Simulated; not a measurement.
# O8Y2Sn2, r2SCAN: a self-consistent calculation at fixed positions

Program: an electronic-structure code (development build), plane waves with its own PAW datasets. The cell is a known structure type with other elements put in, then strained and with its atoms displaced. It was generated, and needn't be a real material.

## Input

Lengths are in Å, energies in eV and positions fractional. Keys for the starting density, mixing and convergence are left out.

```yaml
crystal:
  lattice:
    - [-3.872299, 3.781446, 3.381638]
    - [3.872093, -3.797427, 3.399536]
    - [3.879479, 3.804608, -3.399769]
  atoms:
    - { symbol: O, position: [0.537711, 0.358087, 0.208616] }
    - { symbol: O, position: [0.10013, 0.40544, 0.29518] }
    - { symbol: O, position: [0.156301, 0.354467, 0.801058] }
    - { symbol: O, position: [0.086588, 0.78939, 0.681662] }
    - { symbol: O, position: [0.214645, 0.889204, 0.313807] }
    - { symbol: O, position: [0.62153, 0.448708, 0.82299] }
    - { symbol: O, position: [0.578863, 0.887799, 0.67387] }
    - { symbol: O, position: [0.671547, 0.829232, 0.18876] }
    - { symbol: "Y", position: [0.994043, 0.03997, 0.013643] }
    - { symbol: "Y", position: [0.730826, 0.259148, 0.469995] }
    - { symbol: Sn, position: [0.462524, 0.498773, 0.003305] }
    - { symbol: Sn, position: [0.270356, 0.796876, 0.540819] }
kpoints:
  mp_grid: { grid: [4, 4, 4], shift: [0.5, 0.0, 0.0] }
magnetization:
  spin_polarized: false
scf:
  occupations: { method: fermi_dirac }
  lower_state_search: "off"
hamiltonian:
  pseudopotentials: { kind: paw }
  xc: r2scan
basis:
  ecutwfc: 500
```

## Result

- Free energy: -24338.4882 eV per cell, -2028.2073 eV per atom (its zero depends on the PAW datasets)
- Energy extrapolated to zero smearing: -24338.2669 eV per cell
- Valence electrons: 98
- k-points at the start of the run: 32
- Spin: not polarised

Electrons near each atom are the smooth valence density's integral over a sphere (radii in Å: O 0.95, Y 1.40, Sn 1.40). The spheres may overlap, only waves up to 11 Å⁻¹ are summed, and the values aren't ionic charges.

| Atom | Electrons |
|---|---|
| O 1 | 5.77 |
| O 2 | 5.61 |
| O 3 | 5.94 |
| O 4 | 5.86 |
| O 5 | 5.80 |
| O 6 | 5.67 |
| O 7 | 5.93 |
| O 8 | 5.82 |
| Y 9 | 8.58 |
| Y 10 | 8.54 |
| Sn 11 | 14.89 |
| Sn 12 | 14.87 |

Long-wave Fourier components of the smooth valence density, as its integral over the cell times exp(-iG·r), in electrons:

| h k l | d, Å | Re | Im |
|---|---|---|---|
| 0 0 1 | 5.427 | -0.43 | -0.37 |
| 1 -1 0 | 5.417 | 1.48 | 1.69 |
| 1 0 -1 | 5.104 | -8.29 | 5.12 |
| 0 1 0 | 5.104 | -4.90 | 4.52 |
| 0 1 -1 | 5.068 | -6.26 | -9.34 |
| 1 0 0 | 5.044 | -8.50 | -8.82 |
| 1 -1 -1 | 3.876 | 37.0 | 9.07 |
| 1 -1 1 | 3.793 | 36.3 | 4.68 |
| 1 1 -1 | 3.391 | 0.34 | 3.77 |
| 1 0 -2 | 3.080 | -4.78 | -6.33 |
| 1 -2 0 | 3.077 | -12.9 | 8.37 |
| 0 1 1 | 3.075 | -14.8 | -9.60 |
| 2 -1 -1 | 3.071 | -9.42 | -8.67 |
| 0 1 -2 | 3.051 | -12.6 | 10.4 |

This state isn't known to be the ground state.
